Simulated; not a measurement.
# Mo10B4Si2, PBE: a self-consistent calculation at fixed positions

Program: an electronic-structure code (development build), plane waves with its own PAW datasets. The cell is strained, with displaced atoms. It was generated, and needn't be a real material.

## Input

Lengths are in Å, energies in eV and positions fractional. Keys for the starting density, mixing and convergence are left out.

```yaml
crystal:
  lattice:
    - [-0.040664, 6.012357, -0.014532]
    - [5.956048, -0.040664, -0.010056]
    - [2.966936, 2.999205, -5.506882]
  atoms:
    - { symbol: Mo, position: [0.77758, 0.280447, 0.714077] }
    - { symbol: Mo, position: [0.327735, 0.507478, 0.69677] }
    - { symbol: Mo, position: [0.494853, 0.988649, 0.733397] }
    - { symbol: Mo, position: [0.955753, 0.802187, 0.749408] }
    - { symbol: Mo, position: [0.716482, 0.52759, 0.305329] }
    - { symbol: Mo, position: [0.164361, 0.664985, 0.304467] }
    - { symbol: Mo, position: [0.048406, 0.190754, 0.263166] }
    - { symbol: Mo, position: [0.53103, 0.024041, 0.288561] }
    - { symbol: Mo, position: [0.007558, 0.002115, 0.996501] }
    - { symbol: Mo, position: [0.503733, 0.514614, 0.992539] }
    - { symbol: B, position: [0.86372, 0.370929, 0.002711] }
    - { symbol: B, position: [0.34628, 0.126083, 0.011396] }
    - { symbol: B, position: [0.166655, 0.612133, 0.992081] }
    - { symbol: B, position: [0.610956, 0.899142, 0.98574] }
    - { symbol: Si, position: [0.243197, 0.264508, 0.506196] }
    - { symbol: Si, position: [0.769898, 0.754444, 0.479553] }
kpoints:
  mp_grid: { grid: [4, 4, 4], shift: [0.5, 0.0, 0.0] }
magnetization:
  spin_polarized: false
scf:
  occupations: { method: fermi_dirac }
  lower_state_search: "off"
hamiltonian:
  pseudopotentials: { kind: paw }
  xc: pbe
basis:
  ecutwfc: 420
```

## Result

- Free energy: -51458.1630 eV per cell, -3216.1352 eV per atom (its zero depends on the PAW datasets)
- Energy extrapolated to zero smearing: -51458.0200 eV per cell
- Valence electrons: 160
- k-points at the start of the run: 32
- Spin: not polarised

Electrons near each atom are the smooth valence density's integral over a sphere (radii in Å: Mo 1.40, B 1.15, Si 1.40). The spheres may overlap, only waves up to 11 Å⁻¹ are summed, and the values aren't ionic charges.

| Atom | Electrons |
|---|---|
| Mo 1 | 13.28 |
| Mo 2 | 13.00 |
| Mo 3 | 13.31 |
| Mo 4 | 12.98 |
| Mo 5 | 13.03 |
| Mo 6 | 13.09 |
| Mo 7 | 13.13 |
| Mo 8 | 12.84 |
| Mo 9 | 13.21 |
| Mo 10 | 13.26 |
| B 11 | 3.00 |
| B 12 | 3.30 |
| B 13 | 3.23 |
| B 14 | 3.37 |
| Si 15 | 4.13 |
| Si 16 | 4.56 |

Long-wave Fourier components of the smooth valence density, as its integral over the cell times exp(-iG·r), in electrons:

| h k l | d, Å | Re | Im |
|---|---|---|---|
| 0 0 1 | 5.495 | 7.87 | 1.41 |
| 1 0 1 | 5.285 | -1.69 | -8.02 |
| 1 0 0 | 5.263 | -0.63 | 3.11 |
| 0 1 1 | 5.244 | 3.84 | 2.72 |
| 0 1 0 | 5.229 | -0.13 | 0.86 |
| 1 -1 0 | 4.260 | 0.17 | 0.98 |
| 1 1 1 | 4.202 | -3.14 | 5.20 |
| 1 -1 1 | 3.368 | 14.8 | 0.05 |
| 1 -1 -1 | 3.365 | 17.4 | 0.54 |
| 1 1 2 | 3.348 | 15.6 | -10.2 |
| 1 1 0 | 3.329 | 12.6 | 3.96 |
| 1 0 2 | 3.135 | -3.36 | -1.89 |
| 0 1 2 | 3.125 | -11.1 | 1.10 |
| 1 0 -1 | 3.121 | 4.57 | 4.53 |

This state isn't known to be the ground state.
